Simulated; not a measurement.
# Li5O6Re, a composed functional: a self-consistent calculation at fixed positions

Program: an electronic-structure code (development build), plane waves with its own PAW datasets. The cell is disordered. It was generated, and needn't be a real material.

## Input

Lengths are in Å, energies in eV and positions fractional. Keys for the starting density, mixing and convergence are left out.

```yaml
crystal:
  lattice:
    - [4.478733, -0.075635, 0.432812]
    - [0.325501, 5.338141, -2.710611]
    - [-0.752975, 0.705805, 4.204569]
  atoms:
    - { symbol: Li, position: [0.904851, 0.812136, 0.416297] }
    - { symbol: Li, position: [0.511011, 0.422122, 0.997936] }
    - { symbol: Li, position: [0.44983, 0.029856, 0.655575] }
    - { symbol: Li, position: [0.185975, 0.396418, 0.518654] }
    - { symbol: O, position: [0.162933, 0.575627, 0.1917] }
    - { symbol: O, position: [0.590933, 0.947568, 0.206972] }
    - { symbol: O, position: [0.910379, 0.566813, 0.886472] }
    - { symbol: O, position: [0.476899, 0.699867, 0.383206] }
    - { symbol: O, position: [0.384804, 0.147473, 0.196648] }
    - { symbol: O, position: [0.236661, 0.687283, 0.895308] }
    - { symbol: Li, position: [0.690891, 0.349394, 0.486115] }
    - { symbol: Re, position: [0.961163, 0.036674, 0.999452] }
kpoints:
  mp_grid: { grid: [4, 3, 5], shift: [0.0, 0.0, 0.5] }
magnetization:
  spin_polarized: false
scf:
  occupations: { method: cold, width: 0.0166 }
  lower_state_search: "off"
hamiltonian:
  pseudopotentials: { kind: paw }
  xc: { exchange: { rpw86: 0.56, b88: 0.44 }, correlation: vwn5 }
basis:
  ecutwfc: 420
```

## Result

- Free energy: -15513.7749 eV per cell, -1292.8146 eV per atom (its zero depends on the PAW datasets)
- Energy extrapolated to zero smearing: -15513.7748 eV per cell
- Valence electrons: 66
- k-points at the start of the run: 31
- Spin: not polarised

Electrons near each atom are the smooth valence density's integral over a sphere (radii in Å: Li 1.40, O 0.95, Re 1.40). The spheres may overlap, only waves up to 11 Å⁻¹ are summed, and the values aren't ionic charges.

| Atom | Electrons |
|---|---|
| Li 1 | 3.74 |
| Li 2 | 3.49 |
| Li 3 | 3.32 |
| Li 4 | 3.52 |
| O 5 | 5.63 |
| O 6 | 5.68 |
| O 7 | 5.62 |
| O 8 | 5.63 |
| O 9 | 5.75 |
| O 10 | 5.56 |
| Li 11 | 3.31 |
| Re 12 | 13.60 |

Long-wave Fourier components of the smooth valence density, as the integral over the cell of the density times exp(-iG·r), in electrons:

| h k l | d, Å | Re | Im |
|---|---|---|---|
| 0 1 0 | 5.710 | 4.66 | 6.82 |
| 1 0 0 | 4.483 | 2.55 | -4.53 |
| 0 0 1 | 4.109 | 14.1 | -10.6 |
| 0 1 -1 | 3.956 | 5.80 | 4.55 |
| 1 -1 0 | 3.580 | -3.36 | 5.48 |
| 1 1 0 | 3.474 | 1.30 | 6.88 |
| 1 0 -1 | 3.171 | 13.3 | -9.56 |
| 1 1 -1 | 3.064 | 3.45 | -0.08 |
| 0 1 1 | 2.938 | 4.47 | -4.62 |
| 1 0 1 | 2.905 | 8.49 | 6.62 |
| 1 -1 1 | 2.877 | 6.80 | -1.89 |
| 0 2 0 | 2.855 | 9.15 | -11.5 |
| 0 2 -1 | 2.774 | 12.6 | -10.8 |
| 1 -1 -1 | 2.551 | -4.01 | 0.14 |

This state isn't known to be the ground state.
